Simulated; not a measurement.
# MnO2H2, a composed functional: a self-consistent calculation at fixed positions

Program: an electronic-structure code (development build), plane waves with its own PAW datasets. The cell is strained, with displaced atoms. It was generated, and needn't be a real material.

## Input

Lengths are in Å, energies in eV and positions fractional. Keys for the starting density, mixing and convergence are left out.

```yaml
crystal:
  lattice:
    - [1.613876, 2.75301, -0.006023]
    - [-1.583025, 2.735198, -0.022567]
    - [0.022806, -0.022754, 4.368407]
  atoms:
    - { symbol: Mn, position: [0.999542, 0.01544, 0.013663], spin: 4.5 }
    - { symbol: O, position: [0.363812, 0.317615, 0.230939] }
    - { symbol: O, position: [0.665989, 0.65365, 0.765105] }
    - { symbol: H, position: [0.297856, 0.337605, 0.434172] }
    - { symbol: H, position: [0.682965, 0.671535, 0.535649] }
kpoints:
  mp_grid: { grid: [4, 4, 3], shift: [0, 0, 0] }
magnetization:
  spin_polarized: true
scf:
  occupations: { method: cold, width: 0.2668 }
hamiltonian:
  pseudopotentials: { kind: paw }
  xc:
    exchange: pbe
    correlation: pbe
    exx: { coeff: 0.419, omega: 0.194 }
basis:
  ecutwfc: 420
```

## Result

The hybrid ran on the mesh above. Its free energy and density were then corrected to a 6×7×4 mesh, by adding the change that a PBE run showed between the two meshes.

- Free energy: -5066.0517 eV per cell, -1013.2103 eV per atom (its zero depends on the PAW datasets)
- Valence electrons: 29
- k-points at the start of the run: 26
- Spin: collinear
- Total spin moment of the cell: about 5.0 μB

Electrons near each atom are the smooth valence density's integral over a sphere (radii in Å: Mn 1.40, O 0.95, H 0.66). The spheres may overlap, only waves up to 11 Å⁻¹ are summed, and the values aren't ionic charges. The spin moments are the program's own, from other spheres that don't overlap.

| Atom | Electrons | Spin moment, μB |
|---|---|---|
| Mn 1 | 14.52 | 4.14 |
| O 2 | 6.05 | 0.04 |
| O 3 | 5.92 | 0.05 |
| H 4 | 1.24 | 0.00 |
| H 5 | 0.97 | 0.01 |

Long-wave Fourier components of the smooth valence density, as its integral over the cell times exp(-iG·r), in electrons:

| h k l | d, Å | Re | Im |
|---|---|---|---|
| 0 0 1 | 4.368 | 12.1 | -1.13 |
| 1 0 0 | 2.776 | 4.55 | 0.45 |
| 0 1 0 | 2.749 | 5.12 | -1.35 |
| 1 1 0 | 2.744 | 5.59 | -0.90 |
| 1 0 1 | 2.347 | 2.35 | -0.20 |
| 0 1 -1 | 2.341 | 15.5 | 0.31 |
| 1 0 -1 | 2.339 | 14.9 | 0.15 |
| 1 1 -1 | 2.335 | 1.99 | 0.00 |
| 1 1 1 | 2.313 | 15.6 | -1.42 |
| 0 1 1 | 2.312 | 2.00 | -2.25 |
| 0 0 2 | 2.184 | 1.89 | -1.50 |
| 0 1 -2 | 1.722 | 9.21 | 0.85 |
| 1 0 2 | 1.720 | 8.51 | -1.17 |
| 1 1 -2 | 1.718 | 7.54 | 0.46 |

This state isn't known to be the ground state.
